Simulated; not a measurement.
# HgSnCu2S4, HSE06: a self-consistent calculation at fixed positions

Program: an electronic-structure code (development build), plane waves with its own PAW datasets. The cell matches entry 2312276 of the Crystallography Open Database, at 1.009 times its volume per atom.

## Input

Lengths are in Å, energies in eV and positions fractional. Keys for the starting density, mixing and convergence are left out.

```yaml
crystal:
  lattice:
    - [0.0, 5.596462, 0.0]
    - [5.596462, 0.0, 0.0]
    - [2.798231, 2.798231, -5.446215]
  atoms:
    - { symbol: Hg, position: [0.0, 0.0, 0.0] }
    - { symbol: Sn, position: [0.5, 0.5, 0.0] }
    - { symbol: Cu, position: [0.25, 0.75, 0.5] }
    - { symbol: Cu, position: [0.75, 0.25, 0.5] }
    - { symbol: S, position: [0.60342, 0.60342, 0.27356] }
    - { symbol: S, position: [0.39658, 0.87698, 0.72644] }
    - { symbol: S, position: [0.12302, 0.12302, 0.27356] }
    - { symbol: S, position: [0.87698, 0.39658, 0.72644] }
kpoints:
  mp_grid: { grid: [2, 2, 2], shift: [0, 0, 0] }
magnetization:
  spin_polarized: false
scf:
  occupations: { method: gaussian, width: 0.2431 }
hamiltonian:
  pseudopotentials: { kind: paw }
  xc: hse06
basis:
  ecutwfc: 420
```

## Result

The hybrid ran on the mesh above. Its free energy and density were then corrected to a 4×4×4 mesh, by adding the change that a PBE run showed between the two meshes.

- Free energy: -36706.7095 eV per cell, -4588.3387 eV per atom (its zero depends on the PAW datasets)
- Valence electrons: 96
- k-points at the start of the run: 4
- Spin: not polarised

Electrons near each atom are the smooth valence density's integral over a sphere (radii in Å: Hg 1.40, Sn 1.40, Cu 1.40, S 1.32). The spheres may overlap, only waves up to 11 Å⁻¹ are summed, and the values aren't ionic charges.

| Atom | Electrons |
|---|---|
| Hg 1 | 18.58 |
| Sn 2 | 12.32 |
| Cu 3 | 18.69 |
| Cu 4 | 18.69 |
| S 5 | 5.44 |
| S 6 | 5.44 |
| S 7 | 5.44 |
| S 8 | 5.44 |

Long-wave Fourier components of the smooth valence density, as its integral over the cell times exp(-iG·r), in electrons:

| h k l | d, Å | Re | Im |
|---|---|---|---|
| 0 0 1 | 5.446 | -9.10 | 0.00 |
| 0 1 0 | 4.978 | 4.84 | 0.00 |
| 1 0 0 | 4.978 | 4.84 | 0.00 |
| 0 1 1 | 4.978 | 4.84 | 0.00 |
| 1 0 1 | 4.978 | 4.84 | 0.00 |
| 1 1 1 | 3.957 | -7.63 | 0.00 |
| 1 -1 0 | 3.957 | -7.63 | 0.00 |
| 1 1 0 | 3.201 | 51.7 | -11.5 |
| 1 1 2 | 3.201 | 51.7 | 11.5 |
| 1 -1 1 | 3.201 | 51.7 | -11.5 |
| 1 -1 -1 | 3.201 | 51.7 | 11.5 |
| 0 1 2 | 3.046 | 5.10 | 0.00 |
| 0 1 -1 | 3.046 | 5.10 | 0.00 |
| 1 0 2 | 3.046 | 5.10 | 0.00 |

This state isn't known to be the ground state.
